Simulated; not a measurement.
# NaK3Be2F8, PBEsol: a self-consistent calculation at fixed positions

Program: an electronic-structure code (development build), plane waves with its own PAW datasets. The cell is a known structure type with other elements put in, at an estimated volume. It was generated, and needn't be a real material.

## Input

Lengths are in Å, energies in eV and positions fractional. Keys for the starting density, mixing and convergence are left out.

```yaml
crystal:
  lattice:
    - [5.703058, 0.0, 0.0]
    - [-2.851529, 4.938996, 0.0]
    - [0.0, 0.0, 7.423309]
  atoms:
    - { symbol: Na, position: [0.0, 0.0, 0.0] }
    - { symbol: K, position: [0.0, 0.0, 0.5] }
    - { symbol: K, position: [0.3333, 0.6667, 0.145] }
    - { symbol: K, position: [0.6667, 0.3333, 0.855] }
    - { symbol: Be, position: [0.3333, 0.6667, 0.743] }
    - { symbol: Be, position: [0.6667, 0.3333, 0.257] }
    - { symbol: F, position: [0.3333, 0.6667, 0.542] }
    - { symbol: F, position: [0.6667, 0.3333, 0.458] }
    - { symbol: F, position: [0.188, 0.812, 0.827] }
    - { symbol: F, position: [0.188, 0.376, 0.827] }
    - { symbol: F, position: [0.624, 0.812, 0.827] }
    - { symbol: F, position: [0.812, 0.188, 0.173] }
    - { symbol: F, position: [0.376, 0.188, 0.173] }
    - { symbol: F, position: [0.812, 0.624, 0.173] }
kpoints:
  mp_grid: { grid: [4, 4, 3], shift: [0.0, 0.0, 0.0] }
magnetization:
  spin_polarized: false
scf:
  occupations: { method: methfessel_paxton, width: 0.038 }
  lower_state_search: "off"
hamiltonian:
  pseudopotentials: { kind: paw }
  xc: pbesol
basis:
  ecutwfc: 420
```

## Result

- Free energy: -12628.3545 eV per cell, -902.0253 eV per atom (its zero depends on the PAW datasets)
- Energy extrapolated to zero smearing: -12628.3545 eV per cell
- Valence electrons: 96
- k-points at the start of the run: 17
- Spin: not polarised

Electrons near each atom are the smooth valence density's integral over a sphere (radii in Å: Na 1.40, K 1.40, Be 1.31, F 0.96). The spheres may overlap, only waves up to 11 Å⁻¹ are summed, and the values aren't ionic charges.

| Atom | Electrons |
|---|---|
| Na 1 | 8.50 |
| K 2 | 7.77 |
| K 3 | 7.83 |
| K 4 | 7.83 |
| Be 5 | 6.00 |
| Be 6 | 6.00 |
| F 7 | 6.75 |
| F 8 | 6.75 |
| F 9 | 6.76 |
| F 10 | 6.76 |
| F 11 | 6.76 |
| F 12 | 6.76 |
| F 13 | 6.76 |
| F 14 | 6.76 |

Long-wave Fourier components of the smooth valence density, as its integral over the cell times exp(-iG·r), in electrons:

| h k l | d, Å | Re | Im |
|---|---|---|---|
| 0 0 1 | 7.423 | 15.8 | 0.00 |
| 0 1 0 | 4.939 | 0.71 | 0.00 |
| 1 0 0 | 4.939 | 0.71 | 0.00 |
| 1 -1 0 | 4.939 | 0.69 | 0.00 |
| 0 1 1 | 4.112 | -4.78 | 0.00 |
| 0 1 -1 | 4.112 | 12.0 | 0.00 |
| 1 0 1 | 4.112 | 12.0 | 0.00 |
| 1 0 -1 | 4.112 | -4.78 | 0.00 |
| 1 -1 1 | 4.112 | -4.78 | 0.00 |
| 1 -1 -1 | 4.112 | 12.0 | 0.00 |
| 0 0 2 | 3.712 | -1.33 | 0.00 |
| 0 1 2 | 2.967 | 11.1 | 0.00 |
| 0 1 -2 | 2.967 | 5.34 | 0.00 |
| 1 0 2 | 2.967 | 5.34 | 0.00 |

This state isn't known to be the ground state.
